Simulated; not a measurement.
# Ag2I2, r2SCAN: a self-consistent calculation at fixed positions

Program: an electronic-structure code (development build), plane waves with its own PAW datasets. The cell is disordered. It was generated, and needn't be a real material.

## Input

Lengths are in Å, energies in eV and positions fractional. Keys for the starting density, mixing and convergence are left out.

```yaml
crystal:
  lattice:
    - [5.338152, -0.149589, -0.580992]
    - [-1.34158, 5.791232, 0.504698]
    - [0.189981, -0.841342, 4.602141]
  atoms:
    - { symbol: Ag, position: [0.751272, 0.779253, 0.835517] }
    - { symbol: Ag, position: [0.696801, 0.293079, 0.172598] }
    - { symbol: I, position: [0.288162, 0.796168, 0.314338] }
    - { symbol: I, position: [0.161195, 0.266668, 0.669989] }
kpoints:
  mp_grid: { grid: [4, 3, 4], shift: [0.0, 0.0, 0.0] }
magnetization:
  spin_polarized: false
scf:
  occupations: { method: tetrahedron }
  lower_state_search: "off"
hamiltonian:
  pseudopotentials: { kind: paw }
  xc: r2scan
basis:
  ecutwfc: 500
```

## Result

- Free energy: -30262.6537 eV per cell, -7565.6634 eV per atom (its zero depends on the PAW datasets)
- Valence electrons: 72
- k-points at the start of the run: 26
- Spin: not polarised

Electrons near each atom are the smooth valence density's integral over a sphere (radii in Å: Ag 1.40, I 1.40). The spheres may overlap, only waves up to 11 Å⁻¹ are summed, and the values aren't ionic charges.

| Atom | Electrons |
|---|---|
| Ag 1 | 17.71 |
| Ag 2 | 17.70 |
| I 3 | 15.01 |
| I 4 | 15.02 |

Long-wave Fourier components of the smooth valence density, as the integral over the cell of the density times exp(-iG·r), in electrons:

| h k l | d, Å | Re | Im |
|---|---|---|---|
| 0 1 0 | 5.719 | 1.25 | -0.21 |
| 1 0 0 | 5.166 | -1.10 | 6.07 |
| 0 0 1 | 4.639 | 3.75 | -0.97 |
| 1 -1 0 | 4.476 | -0.29 | 1.42 |
| 0 1 -1 | 3.837 | 2.27 | 0.58 |
| 1 0 -1 | 3.619 | -1.91 | 10.5 |
| 0 1 1 | 3.408 | -4.83 | 3.31 |
| 1 1 0 | 3.407 | -0.18 | -7.11 |
| 1 0 1 | 3.306 | -5.73 | 32.9 |
| 1 -1 1 | 3.247 | -13.3 | 32.9 |
| 1 -1 -1 | 3.196 | 16.6 | -43.1 |
| 1 1 -1 | 2.937 | 2.62 | 42.8 |
| 0 2 0 | 2.860 | -39.4 | 18.0 |
| 1 -2 0 | 2.845 | 3.79 | -3.27 |

This state isn't known to be the ground state.
